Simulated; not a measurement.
# H4P2Li2, PBE: a self-consistent calculation at fixed positions

Program: an electronic-structure code (development build), plane waves with its own PAW datasets. The cell is a known structure type with other elements put in, at an estimated volume. It was generated, and needn't be a real material.

## Input

Lengths are in Å, energies in eV and positions fractional. Keys for the starting density, mixing and convergence are left out.

```yaml
crystal:
  lattice:
    - [0.0, 4.477541, 0.0]
    - [4.477541, 0.0, 0.0]
    - [2.238771, 2.238771, -3.483184]
  atoms:
    - { symbol: H, position: [0.375, 0.2949, 0.75] }
    - { symbol: H, position: [0.7051, 0.125, 0.25] }
    - { symbol: H, position: [0.875, 0.9551, 0.75] }
    - { symbol: H, position: [0.0449, 0.625, 0.25] }
    - { symbol: P, position: [0.0, 0.0, 0.0] }
    - { symbol: P, position: [0.75, 0.25, 0.5] }
    - { symbol: Li, position: [0.5, 0.5, 0.0] }
    - { symbol: Li, position: [0.25, 0.75, 0.5] }
kpoints:
  mp_grid: { grid: [5, 5, 5], shift: [0.0, 0.0, 0.5] }
magnetization:
  spin_polarized: false
scf:
  occupations: { method: gaussian, width: 0.0125 }
  lower_state_search: "off"
hamiltonian:
  pseudopotentials: { kind: paw }
  xc: pbe
basis:
  ecutwfc: 420
```

## Result

- Free energy: -1980.7481 eV per cell, -247.5935 eV per atom (its zero depends on the PAW datasets)
- Energy extrapolated to zero smearing: -1980.7479 eV per cell
- Valence electrons: 20
- k-points at the start of the run: 18
- Spin: not polarised

Electrons near each atom are the smooth valence density's integral over a sphere (radii in Å: H 0.66, P 1.39, Li 1.40). The spheres may overlap, only waves up to 11 Å⁻¹ are summed, and the values aren't ionic charges.

| Atom | Electrons |
|---|---|
| H 1 | 0.73 |
| H 2 | 0.73 |
| H 3 | 0.73 |
| H 4 | 0.73 |
| P 5 | 5.00 |
| P 6 | 5.00 |
| Li 7 | 2.75 |
| Li 8 | 2.75 |

Long-wave Fourier components of the smooth valence density, as its integral over the cell times exp(-iG·r), in electrons:

| h k l | d, Å | Re | Im |
|---|---|---|---|
| 0 1 1 | 3.767 | 1.07 | 1.07 |
| 1 0 1 | 3.767 | 1.07 | -1.07 |
| 0 1 0 | 3.767 | 1.07 | -1.07 |
| 1 0 0 | 3.767 | 1.07 | 1.07 |
| 1 1 2 | 2.343 | 4.87 | -1.79 |
| 1 -1 1 | 2.343 | 4.87 | 1.79 |
| 1 -1 -1 | 2.343 | 4.87 | -1.79 |
| 1 1 0 | 2.343 | 4.87 | 1.79 |
| 0 2 1 | 2.239 | 2.96 | 0.00 |
| 2 0 1 | 2.239 | 2.96 | 0.00 |
| 0 1 2 | 2.061 | -1.39 | 1.39 |
| 1 0 2 | 2.061 | -1.39 | -1.39 |
| 0 1 -1 | 2.061 | -1.39 | -1.39 |
| 1 0 -1 | 2.061 | -1.39 | 1.39 |

This state isn't known to be the ground state.
